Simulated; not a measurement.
# CsZn4As3, a composed functional: a self-consistent calculation at fixed positions

Program: an electronic-structure code (development build), plane waves with its own PAW datasets. The cell is a known structure type with other elements put in, then strained and with its atoms displaced. It was generated, and needn't be a real material.

## Input

Lengths are in Å, energies in eV and positions fractional. Keys for the starting density, mixing and convergence are left out.

```yaml
crystal:
  lattice:
    - [4.156225, -0.007766, 0.003404]
    - [-0.007766, 4.192266, 0.021871]
    - [0.008449, 0.054293, 10.279591]
  atoms:
    - { symbol: Cs, position: [0.973826, 0.04838, 0.505452] }
    - { symbol: Zn, position: [0.030111, 0.479946, 0.139624] }
    - { symbol: Zn, position: [0.496692, 0.948223, 0.157315] }
    - { symbol: Zn, position: [0.998929, 0.430923, 0.843792] }
    - { symbol: Zn, position: [0.451034, 0.991469, 0.837053] }
    - { symbol: As, position: [0.468488, 0.513127, 0.285576] }
    - { symbol: As, position: [0.498906, 0.537858, 0.704483] }
    - { symbol: As, position: [0.977225, 0.995061, 0.000613] }
kpoints:
  mp_grid: { grid: [4, 4, 2], shift: [0.5, 0.0, 0.5] }
magnetization:
  spin_polarized: false
scf:
  occupations: { method: fermi_dirac, width: 0.0161 }
  lower_state_search: "off"
hamiltonian:
  pseudopotentials: { kind: paw }
  xc:
    exchange: { pbe: { weight: 1.0, kappa: 0.561, mu: 0.1827 } }
    correlation: { pbe: { weight: 1.0, beta: 0.0747 } }
basis:
  ecutwfc: 420
```

## Result

- Free energy: -33316.4325 eV per cell, -4164.5541 eV per atom (its zero depends on the PAW datasets)
- Energy extrapolated to zero smearing: -33316.4325 eV per cell
- Valence electrons: 102
- k-points at the start of the run: 16
- Spin: not polarised

Electrons near each atom are the smooth valence density's integral over a sphere (radii in Å: Cs 1.40, Zn 1.40, As 1.40). The spheres may overlap, only waves up to 11 Å⁻¹ are summed, and the values aren't ionic charges.

| Atom | Electrons |
|---|---|
| Cs 1 | 6.69 |
| Zn 2 | 11.36 |
| Zn 3 | 11.40 |
| Zn 4 | 11.33 |
| Zn 5 | 11.33 |
| As 6 | 14.19 |
| As 7 | 14.14 |
| As 8 | 14.29 |

Long-wave Fourier components of the smooth valence density, as its integral over the cell times exp(-iG·r), in electrons:

| h k l | d, Å | Re | Im |
|---|---|---|---|
| 0 0 1 | 10.279 | 25.2 | 0.92 |
| 0 0 2 | 5.140 | -18.5 | -2.83 |
| 0 1 0 | 4.192 | -6.68 | 1.05 |
| 1 0 0 | 4.156 | -6.92 | -4.87 |
| 0 1 1 | 3.896 | 15.1 | 0.91 |
| 0 1 -1 | 3.868 | 9.35 | -1.59 |
| 1 0 1 | 3.855 | 12.9 | -0.25 |
| 1 0 -1 | 3.851 | 15.5 | -2.22 |
| 0 0 3 | 3.426 | -12.2 | -1.88 |
| 0 1 2 | 3.265 | 34.9 | -1.27 |
| 1 0 2 | 3.234 | 35.8 | 6.76 |
| 0 1 -2 | 3.232 | 23.9 | -5.38 |
| 1 0 -2 | 3.229 | 33.0 | 4.38 |
| 1 -1 0 | 2.957 | 0.28 | 14.1 |

This state isn't known to be the ground state.
